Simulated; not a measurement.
# Rh2Te2, r2SCAN: a self-consistent calculation at fixed positions

Program: an electronic-structure code (development build), plane waves with its own PAW datasets. The cell matches entry 9008916 of the Crystallography Open Database, at 1.015 times its volume per atom.

## Input

Lengths are in Å, energies in eV and positions fractional. Keys for the starting density, mixing and convergence are left out.

```yaml
crystal:
  lattice:
    - [4.01024899, 0.0, 0.0]
    - [-2.0051245, 3.47297614, 0.0]
    - [0.0, 0.0, 5.68872414]
  atoms:
    - { symbol: Rh, position: [0.0, 0.0, 0.0] }
    - { symbol: Rh, position: [0.0, 0.0, 0.5] }
    - { symbol: Te, position: [0.33333, 0.66667, 0.25] }
    - { symbol: Te, position: [0.66666, 0.33333, 0.75] }
kpoints:
  mp_grid: { grid: [5, 5, 3], shift: [0.0, 0.0, 0.0] }
magnetization:
  spin_polarized: false
scf:
  occupations: { method: fermi_dirac, width: 0.1204 }
  lower_state_search: "off"
hamiltonian:
  pseudopotentials: { kind: paw }
  xc: r2scan
basis:
  ecutwfc: 500
```

## Result

- Free energy: -26821.6047 eV per cell, -6705.4012 eV per atom (its zero depends on the PAW datasets)
- Energy extrapolated to zero smearing: -26821.5391 eV per cell
- Valence electrons: 66
- k-points at the start of the run: 10
- Spin: not polarised

Electrons near each atom are the smooth valence density's integral over a sphere (radii in Å: Rh 1.40, Te 1.40). The spheres may overlap, only waves up to 11 Å⁻¹ are summed, and the values aren't ionic charges.

| Atom | Electrons |
|---|---|
| Rh 1 | 16.41 |
| Rh 2 | 16.41 |
| Te 3 | 14.21 |
| Te 4 | 14.21 |

Long-wave Fourier components of the smooth valence density, as its integral over the cell times exp(-iG·r), in electrons:

| h k l | d, Å | Re | Im |
|---|---|---|---|
| 1 0 0 | 3.473 | 13.5 | 0.00 |
| 0 1 0 | 3.473 | 13.5 | 0.00 |
| 1 -1 0 | 3.473 | 13.5 | 0.00 |
| 0 1 1 | 2.964 | 16.0 | 0.00 |
| 0 1 -1 | 2.964 | -16.0 | 0.00 |
| 1 0 1 | 2.964 | -16.0 | 0.00 |
| 1 0 -1 | 2.964 | 16.0 | 0.00 |
| 1 -1 1 | 2.964 | 16.0 | 0.00 |
| 1 -1 -1 | 2.964 | -16.0 | 0.00 |
| 0 0 2 | 2.844 | 2.81 | 0.00 |
| 0 1 2 | 2.200 | 22.1 | 0.00 |
| 0 1 -2 | 2.200 | 22.1 | 0.00 |
| 1 0 2 | 2.200 | 22.1 | 0.00 |
| 1 0 -2 | 2.200 | 22.1 | 0.00 |

This state isn't known to be the ground state.
